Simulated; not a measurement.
# Sb12Ru4, r2SCAN: a self-consistent calculation at fixed positions

Program: an electronic-structure code (development build), plane waves with its own PAW datasets. The cell is a known structure type with other elements put in, at an estimated volume. It was generated, and needn't be a real material.

## Input

Lengths are in Å, energies in eV and positions fractional. Keys for the starting density, mixing and convergence are left out.

```yaml
crystal:
  lattice:
    - [-4.615713, 4.615713, 4.615713]
    - [4.615713, -4.615713, 4.615713]
    - [4.615713, 4.615713, -4.615713]
  atoms:
    - { symbol: Sb, position: [0.5, 0.157, 0.343] }
    - { symbol: Sb, position: [0.814, 0.157, 0.657] }
    - { symbol: Sb, position: [0.5, 0.843, 0.657] }
    - { symbol: Sb, position: [0.186, 0.843, 0.343] }
    - { symbol: Sb, position: [0.343, 0.5, 0.157] }
    - { symbol: Sb, position: [0.657, 0.814, 0.157] }
    - { symbol: Sb, position: [0.657, 0.5, 0.843] }
    - { symbol: Sb, position: [0.343, 0.186, 0.843] }
    - { symbol: Sb, position: [0.157, 0.343, 0.5] }
    - { symbol: Sb, position: [0.157, 0.657, 0.814] }
    - { symbol: Sb, position: [0.843, 0.657, 0.5] }
    - { symbol: Sb, position: [0.843, 0.343, 0.186] }
    - { symbol: Ru, position: [0.5, 0.5, 0.5] }
    - { symbol: Ru, position: [0.0, 0.0, 0.5] }
    - { symbol: Ru, position: [0.5, 0.0, 0.0] }
    - { symbol: Ru, position: [0.0, 0.5, 0.0] }
kpoints:
  mp_grid: { grid: [3, 3, 3], shift: [0.5, 0.5, 0.5] }
magnetization:
  spin_polarized: false
scf:
  occupations: { method: fermi_dirac }
  lower_state_search: "off"
hamiltonian:
  pseudopotentials: { kind: paw }
  xc: r2scan
basis:
  ecutwfc: 500
```

## Result

- Free energy: -101554.7894 eV per cell, -6347.1743 eV per atom (its zero depends on the PAW datasets)
- Energy extrapolated to zero smearing: -101554.5868 eV per cell
- Valence electrons: 244
- k-points at the start of the run: 4
- Spin: not polarised

Electrons near each atom are the smooth valence density's integral over a sphere (radii in Å: Sb 1.40, Ru 1.40). The spheres may overlap, only waves up to 11 Å⁻¹ are summed, and the values aren't ionic charges.

| Atom | Electrons |
|---|---|
| Sb 1 | 13.18 |
| Sb 2 | 13.18 |
| Sb 3 | 13.18 |
| Sb 4 | 13.18 |
| Sb 5 | 13.18 |
| Sb 6 | 13.18 |
| Sb 7 | 13.18 |
| Sb 8 | 13.18 |
| Sb 9 | 13.18 |
| Sb 10 | 13.18 |
| Sb 11 | 13.18 |
| Sb 12 | 13.18 |
| Ru 13 | 15.45 |
| Ru 14 | 15.45 |
| Ru 15 | 15.45 |
| Ru 16 | 15.45 |

Long-wave Fourier components of the smooth valence density, as its integral over the cell times exp(-iG·r), in electrons:

| h k l | d, Å | Re | Im |
|---|---|---|---|
| 0 0 1 | 6.528 | -15.9 | 0.00 |
| 0 1 0 | 6.528 | -15.9 | 0.00 |
| 0 1 -1 | 6.528 | -15.9 | 0.00 |
| 1 0 0 | 6.528 | -15.9 | 0.00 |
| 1 0 -1 | 6.528 | -15.9 | 0.00 |
| 1 -1 0 | 6.528 | -15.9 | 0.00 |
| 1 1 -1 | 4.616 | -41.4 | 0.00 |
| 1 -1 1 | 4.616 | -41.4 | 0.00 |
| 1 -1 -1 | 4.616 | -41.4 | 0.00 |
| 0 2 -1 | 3.769 | -12.7 | 0.00 |
| 1 1 0 | 3.769 | -12.7 | 0.00 |
| 1 1 -2 | 3.769 | -12.7 | 0.00 |
| 2 0 -1 | 3.769 | -12.7 | 0.00 |
| 0 1 1 | 3.769 | -12.7 | 0.00 |

This state isn't known to be the ground state.
